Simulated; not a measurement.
# Bi2YIO4, r2SCAN with spin-orbit coupling: a self-consistent calculation at fixed positions

Program: an electronic-structure code (development build), plane waves with its own PAW datasets. The cell matches entry 1526549 of the Crystallography Open Database, at 1.016 times its volume per atom.

## Input

Lengths are in Å, energies in eV and positions fractional. Keys for the starting density, mixing and convergence are left out.

```yaml
crystal:
  lattice:
    - [3.918198, 0.0, 0.0]
    - [0.0, 3.918198, 0.0]
    - [0.0, 0.0, 9.602233]
  atoms:
    - { symbol: Bi, position: [0.5, 0.5, 0.7414] }
    - { symbol: Bi, position: [0.5, 0.5, 0.2586] }
    - { symbol: "Y", position: [0.0, 0.0, 0.0] }
    - { symbol: I, position: [0.0, 0.0, 0.5] }
    - { symbol: O, position: [0.5, 0.0, 0.858] }
    - { symbol: O, position: [0.0, 0.5, 0.858] }
    - { symbol: O, position: [0.5, 0.0, 0.142] }
    - { symbol: O, position: [0.0, 0.5, 0.142] }
kpoints:
  mp_grid: { grid: [5, 5, 2], shift: [0.5, 0.5, 0.0] }
magnetization:
  noncollinear: true
  spin_orbit: true
scf:
  occupations: { method: fermi_dirac }
hamiltonian:
  pseudopotentials: { kind: paw_fr }
  xc: r2scan
basis:
  ecutwfc: 500
```

## Result

- Free energy: -38405.5307 eV per cell, -4800.6913 eV per atom (its zero depends on the PAW datasets)
- Energy extrapolated to zero smearing: -38405.5307 eV per cell
- Valence electrons: 82
- k-points at the start of the run: 12
- Spin: spinor wavefunctions, with every site's spin moment under 0.01 μB

Electrons near each atom are the smooth valence density's integral over a sphere (radii in Å: Bi 1.40, Y 1.40, I 1.40, O 0.95). The spheres may overlap, only waves up to 11 Å⁻¹ are summed, and the values aren't ionic charges.

| Atom | Electrons |
|---|---|
| Bi 1 | 12.70 |
| Bi 2 | 12.70 |
| Y 3 | 8.85 |
| I 4 | 15.14 |
| O 5 | 5.71 |
| O 6 | 5.71 |
| O 7 | 5.71 |
| O 8 | 5.71 |

Long-wave Fourier components of the smooth valence density, as the integral over the cell of the density times exp(-iG·r), in electrons:

| h k l | d, Å | Re | Im |
|---|---|---|---|
| 0 0 1 | 9.602 | 7.18 | 0.00 |
| 0 0 2 | 4.801 | -5.39 | 0.00 |
| 0 1 0 | 3.918 | -0.56 | 0.00 |
| 1 0 0 | 3.918 | -0.56 | 0.00 |
| 0 1 1 | 3.628 | -4.23 | 0.00 |
| 0 1 -1 | 3.628 | -4.23 | 0.00 |
| 1 0 1 | 3.628 | -4.23 | 0.00 |
| 1 0 -1 | 3.628 | -4.23 | 0.00 |
| 0 0 3 | 3.201 | -19.2 | 0.00 |
| 0 1 2 | 3.036 | 31.3 | 0.00 |
| 0 1 -2 | 3.036 | 31.3 | 0.00 |
| 1 0 2 | 3.036 | 31.3 | 0.00 |
| 1 0 -2 | 3.036 | 31.3 | 0.00 |
| 1 1 0 | 2.771 | 11.3 | 0.00 |

This state isn't known to be the ground state.
